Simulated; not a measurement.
# Pt2Co2F12, r2SCAN: a self-consistent calculation at fixed positions

Program: an electronic-structure code (development build), plane waves with its own PAW datasets. The cell is a slab in vacuum. It was generated, and needn't be a real material.

## Input

Lengths are in Å, energies in eV and positions fractional. Keys for the starting density, mixing and convergence are left out.

```yaml
crystal:
  lattice:
    - [8.926035, 0.0, 0.0]
    - [1.690013, -4.940202, 0.0]
    - [0.0, 0.0, 12.381081]
  atoms:
    - { symbol: Pt, position: [0.247632, 0.16335, 0.10939] }
    - { symbol: Pt, position: [0.682875, 0.441917, 0.296601] }
    - { symbol: Co, position: [0.527094, 0.49634, 0.014886] }
    - { symbol: Co, position: [0.975336, 0.809914, 0.203137] }
    - { symbol: F, position: [0.3258, 0.429436, 0.028494] }
    - { symbol: F, position: [0.768429, 0.700995, 0.228397] }
    - { symbol: F, position: [0.435234, 0.883498, 0.085509] }
    - { symbol: F, position: [0.859164, 0.180022, 0.270282] }
    - { symbol: F, position: [0.602513, 0.37246, 0.149684] }
    - { symbol: F, position: [0.035598, 0.630756, 0.347229] }
    - { symbol: F, position: [0.145114, 0.928592, 0.169435] }
    - { symbol: F, position: [0.587201, 0.187107, 0.376129] }
    - { symbol: F, position: [0.041013, 0.44738, 0.133796] }
    - { symbol: F, position: [0.481855, 0.719954, 0.315661] }
    - { symbol: F, position: [0.885249, 0.938556, 0.0606] }
    - { symbol: F, position: [0.314731, 0.257571, 0.255352] }
kpoints:
  mp_grid: { grid: [2, 4, 1], shift: [0.5, 0.0, 0.0] }
magnetization:
  spin_polarized: false
scf:
  occupations: { method: fermi_dirac, width: 0.0219 }
  lower_state_search: "off"
hamiltonian:
  pseudopotentials: { kind: paw }
  xc: r2scan
basis:
  ecutwfc: 500
```

## Result

- Free energy: -45034.6614 eV per cell, -2814.6663 eV per atom (its zero depends on the PAW datasets)
- Energy extrapolated to zero smearing: -45034.6333 eV per cell
- Valence electrons: 154
- k-points at the start of the run: 4
- Spin: not polarised

Electrons near each atom are the smooth valence density's integral over a sphere (radii in Å: Pt 1.40, Co 1.39, F 0.96). The spheres may overlap, only waves up to 11 Å⁻¹ are summed, and the values aren't ionic charges.

| Atom | Electrons |
|---|---|
| Pt 1 | 17.30 |
| Pt 2 | 17.50 |
| Co 3 | 16.29 |
| Co 4 | 16.63 |
| F 5 | 6.72 |
| F 6 | 6.71 |
| F 7 | 6.77 |
| F 8 | 6.87 |
| F 9 | 6.72 |
| F 10 | 6.59 |
| F 11 | 6.79 |
| F 12 | 6.59 |
| F 13 | 6.71 |
| F 14 | 6.67 |
| F 15 | 6.64 |
| F 16 | 6.56 |

Long-wave Fourier components of the smooth valence density, as the integral over the cell of the density times exp(-iG·r), in electrons:

| h k l | d, Å | Re | Im |
|---|---|---|---|
| 0 0 1 | 12.381 | 48.6 | -107 |
| 1 0 0 | 8.445 | -8.74 | 3.44 |
| 1 0 1 | 6.977 | 2.60 | -26.1 |
| 1 0 -1 | 6.977 | -15.4 | -12.3 |
| 0 0 2 | 6.191 | -25.6 | -31.2 |
| 1 1 0 | 5.033 | 15.6 | 4.65 |
| 1 0 2 | 4.993 | -48.0 | -32.9 |
| 1 0 -2 | 4.993 | -0.84 | -4.92 |
| 0 1 0 | 4.940 | -17.6 | -4.85 |
| 1 1 1 | 4.662 | 5.86 | -5.94 |
| 1 1 -1 | 4.662 | 4.07 | 4.77 |
| 0 1 1 | 4.588 | -3.07 | 3.14 |
| 0 1 -1 | 4.588 | -2.48 | -9.04 |
| 2 0 0 | 4.223 | 14.7 | -4.67 |

This state isn't known to be the ground state. Spin polarisation was switched off, and a magnetic state may lie much lower.
